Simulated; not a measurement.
# FeNaO2, HSE06: a self-consistent calculation at fixed positions

Program: an electronic-structure code (development build), plane waves with its own PAW datasets. The cell is a known structure type with other elements put in, at an estimated volume. It was generated, and needn't be a real material.

## Input

Lengths are in Å, energies in eV and positions fractional. Keys for the starting density, mixing and convergence are left out.

```yaml
crystal:
  lattice:
    - [1.47577231, 2.55611128, 0.0]
    - [-1.47577231, 2.55611128, 0.0]
    - [0.0, -1.70407089, 5.37586098]
  atoms:
    - { symbol: Fe, position: [0.5, 0.5, 0.5], spin: 4.0 }
    - { symbol: Na, position: [0.0, 0.0, 0.0] }
    - { symbol: O, position: [0.235, 0.235, 0.705] }
    - { symbol: O, position: [0.765, 0.765, 0.295] }
kpoints:
  mp_grid: { grid: [7, 7, 4], shift: [0, 0, 0] }
magnetization:
  spin_polarized: true
scf:
  occupations: { method: fermi_dirac }
hamiltonian:
  pseudopotentials: { kind: paw }
  xc: hse06
basis:
  ecutwfc: 420
```

## Result

- Free energy: -7101.8876 eV per cell, -1775.4719 eV per atom (its zero depends on the PAW datasets)
- Energy extrapolated to zero smearing: -7101.8876 eV per cell
- Valence electrons: 37
- k-points at the start of the run: 60
- Spin: collinear
- Total spin moment of the cell: about 5.0 μB

Electrons near each atom are the smooth valence density's integral over a sphere (radii in Å: Fe 1.40, Na 1.40, O 0.95). The spheres may overlap, only waves up to 11 Å⁻¹ are summed, and the values aren't ionic charges. The spin moments are the program's own, from other spheres that don't overlap.

| Atom | Electrons | Spin moment, μB |
|---|---|---|
| Fe 1 | 15.80 | 4.04 |
| Na 2 | 8.61 | 0.01 |
| O 3 | 5.78 | 0.33 |
| O 4 | 5.78 | 0.33 |

Long-wave Fourier components of the smooth valence density, as its integral over the cell times exp(-iG·r), in electrons:

| h k l | d, Å | Re | Im |
|---|---|---|---|
| 0 0 1 | 5.376 | -9.09 | 0.00 |
| 0 0 2 | 2.688 | 9.66 | 0.00 |
| 1 0 0 | 2.525 | -3.09 | 0.00 |
| 0 1 0 | 2.525 | -3.09 | 0.00 |
| 1 1 -1 | 2.525 | -3.09 | 0.00 |
| 1 0 -1 | 2.437 | 8.27 | 0.00 |
| 0 1 -1 | 2.437 | 8.27 | 0.00 |
| 1 1 0 | 2.437 | 8.27 | 0.00 |
| 1 0 1 | 2.159 | 20.9 | 0.00 |
| 0 1 1 | 2.159 | 20.9 | 0.00 |
| 1 1 -2 | 2.159 | 20.9 | 0.00 |
| 1 0 -2 | 2.003 | -0.26 | 0.00 |
| 0 1 -2 | 2.003 | -0.26 | 0.00 |
| 1 1 1 | 2.003 | -0.26 | 0.00 |

This state isn't known to be the ground state. A hybrid can settle in a wrong state on a partly filled d or f shell, so these values are doubtful.
